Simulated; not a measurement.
# Al3Er2Si2, PBE: a self-consistent calculation at fixed positions

Program: an electronic-structure code (development build), plane waves with its own PAW datasets. The cell matches entry 1535325 of the Crystallography Open Database, at 1.018 times its volume per atom.

## Input

Lengths are in Å, energies in eV and positions fractional. Keys for the starting density, mixing and convergence are left out.

```yaml
crystal:
  lattice:
    - [5.05136206, 2.01228707, 0.0]
    - [5.05136206, -2.01228707, 0.0]
    - [1.21830547, 0.0, -6.46751167]
  atoms:
    - { symbol: Al, position: [0.3052, 0.3052, 0.8659] }
    - { symbol: Al, position: [0.6948, 0.6948, 0.1341] }
    - { symbol: Er, position: [0.61937, 0.61937, 0.67742], spin: 3.0 }
    - { symbol: Er, position: [0.38063, 0.38063, 0.32258], spin: 3.0 }
    - { symbol: Si, position: [0.0936, 0.0936, 0.3617] }
    - { symbol: Si, position: [0.9064, 0.9064, 0.6383] }
    - { symbol: Al, position: [0.0, 0.0, 0.0] }
kpoints:
  mp_grid: { grid: [5, 5, 3], shift: [0.0, 0.0, 0.0] }
magnetization:
  spin_polarized: true
scf:
  occupations: { method: methfessel_paxton, width: 0.0819 }
hamiltonian:
  pseudopotentials: { kind: paw }
  xc: pbe
basis:
  ecutwfc: 420
```

## Result

- Free energy: -27061.9205 eV per cell, -3865.9886 eV per atom (its zero depends on the PAW datasets)
- Energy extrapolated to zero smearing: -27061.9222 eV per cell
- Valence electrons: 61
- k-points at the start of the run: 24
- Spin: collinear
- Total spin moment of the cell: about 5.3 μB

Electrons near each atom are the smooth valence density's integral over a sphere (radii in Å: Al 1.40, Er 1.40, Si 1.40). The spheres may overlap, only waves up to 11 Å⁻¹ are summed, and the values aren't ionic charges. The spin moments are the program's own, from other spheres that don't overlap.

| Atom | Electrons | Spin moment, μB |
|---|---|---|
| Al 1 | 2.12 | -0.01 |
| Al 2 | 2.12 | -0.01 |
| Er 3 | 20.03 | 2.64 |
| Er 4 | 20.03 | 2.64 |
| Si 5 | 3.55 | 0.00 |
| Si 6 | 3.55 | 0.00 |
| Al 7 | 2.07 | -0.01 |

Long-wave Fourier components of the smooth valence density, as its integral over the cell times exp(-iG·r), in electrons:

| h k l | d, Å | Re | Im |
|---|---|---|---|
| 0 0 1 | 6.468 | -16.4 | 0.00 |
| 1 1 0 | 4.964 | 3.65 | 0.00 |
| 1 1 1 | 4.346 | 24.8 | 0.00 |
| 0 1 0 | 3.730 | -20.7 | 0.00 |
| 1 0 0 | 3.730 | -20.7 | 0.00 |
| 1 1 -1 | 3.627 | -27.5 | 0.00 |
| 0 1 1 | 3.333 | -10.3 | 0.00 |
| 1 0 1 | 3.333 | -10.3 | 0.00 |
| 0 0 2 | 3.234 | -18.4 | 0.00 |
| 0 1 -1 | 3.138 | 26.9 | 0.00 |
| 1 0 -1 | 3.138 | 26.9 | 0.00 |
| 1 1 2 | 2.973 | -22.1 | 0.00 |
| 1 2 0 | 2.556 | 16.3 | 0.00 |
| 2 1 0 | 2.556 | 16.3 | 0.00 |

This state isn't known to be the ground state. An open f shell has many self-consistent states, and a run often ends in a higher one.
